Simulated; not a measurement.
# Cl2Na6, BLYP: a self-consistent calculation at fixed positions

Program: an electronic-structure code (development build), plane waves with its own PAW datasets. The cell is a known structure type with other elements put in, at an estimated volume, with no exact symmetry. It was generated, and needn't be a real material.

## Input

Lengths are in Å, energies in eV and positions fractional. Keys for the starting density, mixing and convergence are left out.

```yaml
crystal:
  lattice:
    - [5.1365819, 0.04297869, -0.0422654]
    - [-2.53107034, 4.44407488, -0.00536494]
    - [-0.07461288, -0.05401243, 8.93808175]
  atoms:
    - { symbol: Cl, position: [0.303414, 0.629632, 0.234378] }
    - { symbol: Cl, position: [0.724188, 0.371146, 0.751395] }
    - { symbol: Na, position: [0.982937, 0.012955, 0.288577] }
    - { symbol: Na, position: [0.98314, 0.991672, 0.767656] }
    - { symbol: Na, position: [0.285358, 0.686325, 0.598653] }
    - { symbol: Na, position: [0.692432, 0.306517, 0.068812] }
    - { symbol: Na, position: [0.385182, 0.637817, 0.899333] }
    - { symbol: Na, position: [0.716887, 0.379258, 0.397344] }
kpoints:
  mp_grid: { grid: [4, 4, 2], shift: [0.5, 0.0, 0.5] }
magnetization:
  spin_polarized: false
scf:
  occupations: { method: methfessel_paxton, width: 0.2783 }
  lower_state_search: "off"
hamiltonian:
  pseudopotentials: { kind: paw }
  xc: blyp
basis:
  ecutwfc: 420
```

## Result

- Free energy: -11109.4251 eV per cell, -1388.6781 eV per atom (its zero depends on the PAW datasets)
- Energy extrapolated to zero smearing: -11109.4289 eV per cell
- Valence electrons: 68
- k-points at the start of the run: 16
- Spin: not polarised

Electrons near each atom are the smooth valence density's integral over a sphere (radii in Å: Cl 1.28, Na 1.40). The spheres may overlap, only waves up to 11 Å⁻¹ are summed, and the values aren't ionic charges.

| Atom | Electrons |
|---|---|
| Cl 1 | 6.19 |
| Cl 2 | 6.21 |
| Na 3 | 8.29 |
| Na 4 | 8.31 |
| Na 5 | 8.27 |
| Na 6 | 8.26 |
| Na 7 | 8.30 |
| Na 8 | 8.27 |

Long-wave Fourier components of the smooth valence density, as its integral over the cell times exp(-iG·r), in electrons:

| h k l | d, Å | Re | Im |
|---|---|---|---|
| 0 0 1 | 8.937 | 0.43 | 1.52 |
| 1 0 0 | 4.484 | 1.07 | 3.94 |
| 0 0 2 | 4.468 | -12.4 | 5.86 |
| 0 1 0 | 4.465 | -7.80 | 0.27 |
| 1 -1 0 | 4.420 | -6.28 | 2.87 |
| 1 0 -1 | 4.041 | -10.2 | 3.13 |
| 0 1 -1 | 4.013 | 6.17 | -2.67 |
| 1 0 1 | 3.976 | -0.58 | 0.69 |
| 0 1 1 | 3.975 | -7.95 | -2.74 |
| 1 -1 -1 | 3.975 | 5.08 | 2.49 |
| 1 -1 1 | 3.949 | -1.88 | 3.86 |
| 1 0 -2 | 3.198 | -9.79 | -1.00 |
| 0 1 -2 | 3.177 | -13.7 | -2.14 |
| 1 -1 -2 | 3.156 | -14.0 | -13.4 |

This state isn't known to be the ground state.
